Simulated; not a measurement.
# Se8Sr4Ge2, LDA: a self-consistent calculation at fixed positions

Program: an electronic-structure code (development build), plane waves with its own PAW datasets. The cell matches entry 1536638 of the Crystallography Open Database, at 0.982 times its volume per atom.

## Input

Lengths are in Å, energies in eV and positions fractional. Keys for the starting density, mixing and convergence are left out.

```yaml
crystal:
  lattice:
    - [-10.220673, 0.0, 0.0]
    - [0.0, -5.239039, 3.682682]
    - [0.0, 5.239039, 3.682682]
  atoms:
    - { symbol: Se, position: [0.4381, 0.1397, 0.5761] }
    - { symbol: Se, position: [0.5619, 0.5761, 0.1397] }
    - { symbol: Se, position: [0.0619, 0.1397, 0.5761] }
    - { symbol: Se, position: [0.9381, 0.5761, 0.1397] }
    - { symbol: Sr, position: [0.75, 0.3625, 0.7417] }
    - { symbol: Sr, position: [0.25, 0.7417, 0.3625] }
    - { symbol: Se, position: [0.75, 0.8363, 0.6957] }
    - { symbol: Se, position: [0.25, 0.6957, 0.8363] }
    - { symbol: Ge, position: [0.75, 0.7632, 0.3122] }
    - { symbol: Ge, position: [0.25, 0.3122, 0.7632] }
    - { symbol: Se, position: [0.75, 0.1121, 0.2645] }
    - { symbol: Se, position: [0.25, 0.2645, 0.1121] }
    - { symbol: Sr, position: [0.0, 0.0, 0.0] }
    - { symbol: Sr, position: [0.5, 0.0, 0.0] }
kpoints:
  mp_grid: { grid: [2, 3, 3], shift: [0.0, 0.0, 0.0] }
magnetization:
  spin_polarized: false
scf:
  occupations: { method: fermi_dirac }
  lower_state_search: "off"
hamiltonian:
  pseudopotentials: { kind: paw }
  xc: lda
basis:
  ecutwfc: 420
```

## Result

- Free energy: -65293.1533 eV per cell, -4663.7967 eV per atom (its zero depends on the PAW datasets)
- Energy extrapolated to zero smearing: -65293.1533 eV per cell
- Valence electrons: 196
- k-points at the start of the run: 8
- Spin: not polarised

Electrons near each atom are the smooth valence density's integral over a sphere (radii in Å: Se 1.40, Sr 1.40, Ge 1.40). The spheres may overlap, only waves up to 11 Å⁻¹ are summed, and the values aren't ionic charges.

| Atom | Electrons |
|---|---|
| Se 1 | 15.05 |
| Se 2 | 15.05 |
| Se 3 | 15.05 |
| Se 4 | 15.05 |
| Sr 5 | 8.03 |
| Sr 6 | 8.03 |
| Se 7 | 15.10 |
| Se 8 | 15.10 |
| Ge 9 | 13.23 |
| Ge 10 | 13.23 |
| Se 11 | 15.16 |
| Se 12 | 15.16 |
| Sr 13 | 8.04 |
| Sr 14 | 8.04 |

Long-wave Fourier components of the smooth valence density, as its integral over the cell times exp(-iG·r), in electrons:

| h k l | d, Å | Re | Im |
|---|---|---|---|
| 0 0 1 | 6.026 | 11.6 | -3.94 |
| 0 1 0 | 6.026 | 11.6 | -3.94 |
| 0 1 -1 | 5.239 | -36.5 | 0.00 |
| 1 0 1 | 5.191 | 26.9 | -8.81 |
| 1 0 -1 | 5.191 | -26.9 | -8.81 |
| 1 1 0 | 5.191 | -26.9 | 8.81 |
| 1 -1 0 | 5.191 | 26.9 | 8.81 |
| 2 0 0 | 5.110 | -39.7 | 0.00 |
| 1 1 -1 | 4.662 | 4.33 | 0.00 |
| 1 -1 1 | 4.662 | -4.33 | 0.00 |
| 2 0 1 | 3.897 | 4.11 | -9.69 |
| 2 0 -1 | 3.897 | 4.11 | 9.69 |
| 2 1 0 | 3.897 | 4.11 | -9.69 |
| 2 -1 0 | 3.897 | 4.11 | 9.69 |

This state isn't known to be the ground state.
